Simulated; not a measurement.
# Ca4Ga4Pt4, PBE: a self-consistent calculation at fixed positions

Program: an electronic-structure code (development build), plane waves with its own PAW datasets. The cell is a slab in vacuum. It was generated, and needn't be a real material.

## Input

Lengths are in Å, energies in eV and positions fractional. Keys for the starting density, mixing and convergence are left out.

```yaml
crystal:
  lattice:
    - [7.219269, 0.0, 0.0]
    - [0.004902, -7.52524, 0.0]
    - [0.0, 0.0, 14.408982]
  atoms:
    - { symbol: Ca, position: [0.013046, 0.686459, 0.23025] }
    - { symbol: Ca, position: [0.482034, 0.189336, 0.071945] }
    - { symbol: Ca, position: [0.508166, 0.79926, 0.227453] }
    - { symbol: Ca, position: [0.995857, 0.305343, 0.078486] }
    - { symbol: Ga, position: [0.17192, 0.077623, 0.234832] }
    - { symbol: Ga, position: [0.32826, 0.579109, 0.078418] }
    - { symbol: Ga, position: [0.674418, 0.421388, 0.227116] }
    - { symbol: Ga, position: [0.834329, 0.922644, 0.077154] }
    - { symbol: Pt, position: [0.295542, 0.39473, 0.230054] }
    - { symbol: Pt, position: [0.194886, 0.908935, 0.073501] }
    - { symbol: Pt, position: [0.795968, 0.098912, 0.228573] }
    - { symbol: Pt, position: [0.701391, 0.601483, 0.077006] }
kpoints:
  mp_grid: { grid: [3, 3, 1], shift: [0.0, 0.0, 0.0] }
magnetization:
  spin_polarized: false
scf:
  occupations: { method: fermi_dirac }
  lower_state_search: "off"
hamiltonian:
  pseudopotentials: { kind: paw }
  xc: pbe
basis:
  ecutwfc: 420
```

## Result

- Free energy: -72495.6933 eV per cell, -6041.3078 eV per atom (its zero depends on the PAW datasets)
- Energy extrapolated to zero smearing: -72495.5790 eV per cell
- Valence electrons: 164
- k-points at the start of the run: 5
- Spin: not polarised

Electrons near each atom are the smooth valence density's integral over a sphere (radii in Å: Ca 1.40, Ga 1.40, Pt 1.40). The spheres may overlap, only waves up to 11 Å⁻¹ are summed, and the values aren't ionic charges.

| Atom | Electrons |
|---|---|
| Ca 1 | 8.44 |
| Ca 2 | 8.42 |
| Ca 3 | 8.44 |
| Ca 4 | 8.45 |
| Ga 5 | 11.96 |
| Ga 6 | 11.96 |
| Ga 7 | 11.99 |
| Ga 8 | 12.02 |
| Pt 9 | 16.93 |
| Pt 10 | 16.92 |
| Pt 11 | 16.93 |
| Pt 12 | 16.93 |

Long-wave Fourier components of the smooth valence density, as the integral over the cell of the density times exp(-iG·r), in electrons:

| h k l | d, Å | Re | Im |
|---|---|---|---|
| 0 0 1 | 14.409 | 81.2 | -116 |
| 0 1 0 | 7.525 | 0.65 | -0.93 |
| 1 0 0 | 7.219 | 1.30 | -0.96 |
| 0 0 2 | 7.205 | -29.1 | -79.7 |
| 0 1 1 | 6.670 | -7.70 | 11.1 |
| 0 1 -1 | 6.670 | 9.06 | 10.5 |
| 1 0 1 | 6.455 | 0.18 | -1.05 |
| 1 0 -1 | 6.455 | 0.89 | 0.72 |
| 1 1 0 | 5.211 | 21.5 | -0.78 |
| 1 -1 0 | 5.208 | 24.5 | -0.46 |
| 0 1 2 | 5.204 | 9.10 | 21.9 |
| 0 1 -2 | 5.204 | -6.32 | 20.8 |
| 1 0 2 | 5.100 | 0.87 | -0.74 |
| 1 0 -2 | 5.100 | -0.94 | 0.02 |

This state isn't known to be the ground state.
